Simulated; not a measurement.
# Te6La2Hf2Au2, r2SCAN: a self-consistent calculation at fixed positions

Program: an electronic-structure code (development build), plane waves with its own PAW datasets. The cell is a known structure type with other elements put in, at an estimated volume. It was generated, and needn't be a real material.

## Input

Lengths are in Å, energies in eV and positions fractional. Keys for the starting density, mixing and convergence are left out.

```yaml
crystal:
  lattice:
    - [8.871988, 0.0, 0.0]
    - [0.0, 4.158032, 0.0]
    - [-3.925089, 0.0, 9.974629]
  atoms:
    - { symbol: Te, position: [0.09686, 0.75, 0.86516] }
    - { symbol: Te, position: [0.90314, 0.25, 0.13484] }
    - { symbol: La, position: [0.74309, 0.25, 0.71155] }
    - { symbol: La, position: [0.25691, 0.75, 0.28845] }
    - { symbol: Te, position: [0.45401, 0.25, 0.1274] }
    - { symbol: Te, position: [0.54599, 0.75, 0.8726] }
    - { symbol: Hf, position: [0.69567, 0.75, 0.16492] }
    - { symbol: Hf, position: [0.30433, 0.25, 0.83508] }
    - { symbol: Te, position: [0.73584, 0.75, 0.4349] }
    - { symbol: Te, position: [0.26416, 0.25, 0.5651] }
    - { symbol: Au, position: [0.07244, 0.75, 0.60204] }
    - { symbol: Au, position: [0.92756, 0.25, 0.39796] }
kpoints:
  mp_grid: { grid: [2, 4, 2], shift: [0.0, 0.5, 0.5] }
magnetization:
  spin_polarized: false
scf:
  occupations: { method: fermi_dirac, width: 0.1322 }
  lower_state_search: "off"
hamiltonian:
  pseudopotentials: { kind: paw }
  xc: r2scan
basis:
  ecutwfc: 500
```

## Result

- Free energy: -112300.8269 eV per cell, -9358.4022 eV per atom (its zero depends on the PAW datasets)
- Energy extrapolated to zero smearing: -112300.5587 eV per cell
- Valence electrons: 208
- k-points at the start of the run: 4
- Spin: not polarised

Electrons near each atom are the smooth valence density's integral over a sphere (radii in Å: Te 1.40, La 1.40, Hf 1.40, Au 1.40). The spheres may overlap, only waves up to 11 Å⁻¹ are summed, and the values aren't ionic charges.

| Atom | Electrons |
|---|---|
| Te 1 | 14.22 |
| Te 2 | 14.22 |
| La 3 | 8.08 |
| La 4 | 8.08 |
| Te 5 | 14.27 |
| Te 6 | 14.27 |
| Hf 7 | 23.91 |
| Hf 8 | 23.91 |
| Te 9 | 14.20 |
| Te 10 | 14.20 |
| Au 11 | 17.90 |
| Au 12 | 17.90 |

Long-wave Fourier components of the smooth valence density, as its integral over the cell times exp(-iG·r), in electrons:

| h k l | d, Å | Re | Im |
|---|---|---|---|
| 0 0 1 | 9.975 | 4.94 | 0.00 |
| 1 0 0 | 8.256 | 8.01 | 0.00 |
| 1 0 -1 | 7.948 | -83.6 | 0.00 |
| 1 0 1 | 5.454 | 14.7 | 0.00 |
| 1 0 -2 | 5.192 | -5.98 | 0.00 |
| 0 0 2 | 4.987 | -11.1 | 0.00 |
| 2 0 -1 | 4.430 | -3.84 | 0.00 |
| 2 0 0 | 4.128 | -21.2 | 0.00 |
| 2 0 -2 | 3.974 | 20.3 | 0.00 |
| 0 1 1 | 3.838 | 3.68 | 0.00 |
| 0 1 -1 | 3.838 | -3.68 | 0.00 |
| 1 1 0 | 3.714 | -30.0 | 0.00 |
| 1 -1 0 | 3.714 | 30.0 | 0.00 |
| 1 0 2 | 3.710 | 26.7 | 0.00 |

This state isn't known to be the ground state.
